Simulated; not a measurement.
# V5N5, PBE: a self-consistent calculation at fixed positions

Program: an electronic-structure code (development build), plane waves with its own PAW datasets. The cell is a slab in vacuum. It was generated, and needn't be a real material.

## Input

Lengths are in Å, energies in eV and positions fractional. Keys for the starting density, mixing and convergence are left out.

```yaml
crystal:
  lattice:
    - [2.964781, 0.0, 0.0]
    - [-1.721229, -4.794904, 0.0]
    - [0.0, 0.0, 16.946713]
  atoms:
    - { symbol: V, position: [0.562413, 0.379523, 0.022453] }
    - { symbol: V, position: [0.835754, 0.896751, 0.095817] }
    - { symbol: V, position: [0.047347, 0.440191, 0.171881] }
    - { symbol: V, position: [0.326035, 0.008456, 0.246593] }
    - { symbol: V, position: [0.583183, 0.542317, 0.327146] }
    - { symbol: "N", position: [0.204306, 0.658253, 0.051211] }
    - { symbol: "N", position: [0.447156, 0.19503, 0.135] }
    - { symbol: "N", position: [0.697824, 0.745311, 0.205874] }
    - { symbol: "N", position: [0.942024, 0.237871, 0.281382] }
    - { symbol: "N", position: [0.231349, 0.793811, 0.369513] }
kpoints:
  mp_grid: { grid: [6, 4, 1], shift: [0.5, 0.5, 0.0] }
magnetization:
  spin_polarized: false
scf:
  occupations: { method: fermi_dirac }
  lower_state_search: "off"
hamiltonian:
  pseudopotentials: { kind: paw }
  xc: pbe
basis:
  ecutwfc: 420
```

## Result

- Free energy: -16486.1689 eV per cell, -1648.6169 eV per atom (its zero depends on the PAW datasets)
- Energy extrapolated to zero smearing: -16485.9965 eV per cell
- Valence electrons: 90
- k-points at the start of the run: 12
- Spin: not polarised

Electrons near each atom are the smooth valence density's integral over a sphere (radii in Å: V 1.40, N 1.02). The spheres may overlap, only waves up to 11 Å⁻¹ are summed, and the values aren't ionic charges.

| Atom | Electrons |
|---|---|
| V 1 | 12.27 |
| V 2 | 12.80 |
| V 3 | 12.92 |
| V 4 | 13.05 |
| V 5 | 12.30 |
| N 6 | 4.90 |
| N 7 | 5.05 |
| N 8 | 4.98 |
| N 9 | 4.96 |
| N 10 | 4.60 |

Long-wave Fourier components of the smooth valence density, as its integral over the cell times exp(-iG·r), in electrons:

| h k l | d, Å | Re | Im |
|---|---|---|---|
| 0 0 1 | 16.947 | 28.4 | -62.8 |
| 0 0 2 | 8.473 | -15.2 | -18.8 |
| 0 0 3 | 5.649 | 8.36 | -4.32 |
| 0 1 0 | 4.795 | -8.05 | 1.29 |
| 0 1 1 | 4.614 | -0.42 | -3.15 |
| 0 1 -1 | 4.614 | -4.66 | -7.11 |
| 0 0 4 | 4.237 | 1.50 | -14.2 |
| 0 1 2 | 4.173 | -9.23 | -4.58 |
| 0 1 -2 | 4.173 | -1.97 | 4.55 |
| 0 1 3 | 3.656 | -2.99 | 4.89 |
| 0 1 -3 | 3.656 | -17.0 | -1.98 |
| 0 0 5 | 3.389 | -0.47 | -2.50 |
| 0 1 4 | 3.175 | 5.36 | -7.48 |
| 0 1 -4 | 3.175 | -2.11 | -11.0 |

This state isn't known to be the ground state.
